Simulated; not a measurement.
# Bi2Cd2I2Se4, PBE: a self-consistent calculation at fixed positions

Program: an electronic-structure code (development build), plane waves with its own PAW datasets. The cell matches entry 4001496 of the Crystallography Open Database, at 1.002 times its volume per atom.

## Input

Lengths are in Å, energies in eV and positions fractional. Keys for the starting density, mixing and convergence are left out.

```yaml
crystal:
  lattice:
    - [0.0, 4.194134, 0.0]
    - [6.832976, -2.097067, 0.0]
    - [0.15663, 0.0, -10.196987]
  atoms:
    - { symbol: Bi, position: [0.28679, 0.57358, 0.31286] }
    - { symbol: Bi, position: [0.71321, 0.42642, 0.68714] }
    - { symbol: Cd, position: [0.0, 0.0, 0.5] }
    - { symbol: Cd, position: [0.0, 0.0, 0.0] }
    - { symbol: I, position: [0.36088, 0.72176, 0.9234] }
    - { symbol: I, position: [0.63912, 0.27824, 0.0766] }
    - { symbol: Se, position: [0.92128, 0.84256, 0.25835] }
    - { symbol: Se, position: [0.07872, 0.15744, 0.74165] }
    - { symbol: Se, position: [0.35803, 0.71606, 0.55798] }
    - { symbol: Se, position: [0.64197, 0.28394, 0.44202] }
kpoints:
  mp_grid: { grid: [5, 3, 2], shift: [0.5, 0.0, 0.0] }
magnetization:
  spin_polarized: false
scf:
  occupations: { method: fermi_dirac, width: 0.0227 }
  lower_state_search: "off"
hamiltonian:
  pseudopotentials: { kind: paw }
  xc: pbe
basis:
  ecutwfc: 420
```

## Result

- Free energy: -78208.7565 eV per cell, -7820.8756 eV per atom (its zero depends on the PAW datasets)
- Energy extrapolated to zero smearing: -78208.7565 eV per cell
- Valence electrons: 168
- k-points at the start of the run: 16
- Spin: not polarised

Electrons near each atom are the smooth valence density's integral over a sphere (radii in Å: Bi 1.40, Cd 1.40, I 1.40, Se 1.40). The spheres may overlap, only waves up to 11 Å⁻¹ are summed, and the values aren't ionic charges.

| Atom | Electrons |
|---|---|
| Bi 1 | 12.67 |
| Bi 2 | 12.67 |
| Cd 3 | 18.63 |
| Cd 4 | 18.61 |
| I 5 | 15.10 |
| I 6 | 15.10 |
| Se 7 | 14.99 |
| Se 8 | 14.99 |
| Se 9 | 14.99 |
| Se 10 | 14.99 |

Long-wave Fourier components of the smooth valence density, as its integral over the cell times exp(-iG·r), in electrons:

| h k l | d, Å | Re | Im |
|---|---|---|---|
| 0 0 1 | 10.197 | -12.5 | 0.00 |
| 0 1 0 | 6.832 | 18.0 | 0.00 |
| 0 1 1 | 5.717 | 19.2 | 0.00 |
| 0 1 -1 | 5.636 | -1.97 | 0.00 |
| 0 0 2 | 5.098 | 27.0 | 0.00 |
| 0 1 2 | 4.117 | 11.5 | 0.00 |
| 0 1 -2 | 4.056 | 36.0 | 0.00 |
| 1 0 0 | 4.010 | 17.2 | 0.00 |
| 1 -1 0 | 4.010 | 17.2 | 0.00 |
| 1 0 1 | 3.737 | 11.2 | 0.00 |
| 1 -1 -1 | 3.737 | 11.2 | 0.00 |
| 1 0 -1 | 3.726 | -8.48 | 0.00 |
| 1 -1 1 | 3.726 | -8.48 | 0.00 |
| 0 2 0 | 3.416 | -12.1 | 0.00 |

This state isn't known to be the ground state.
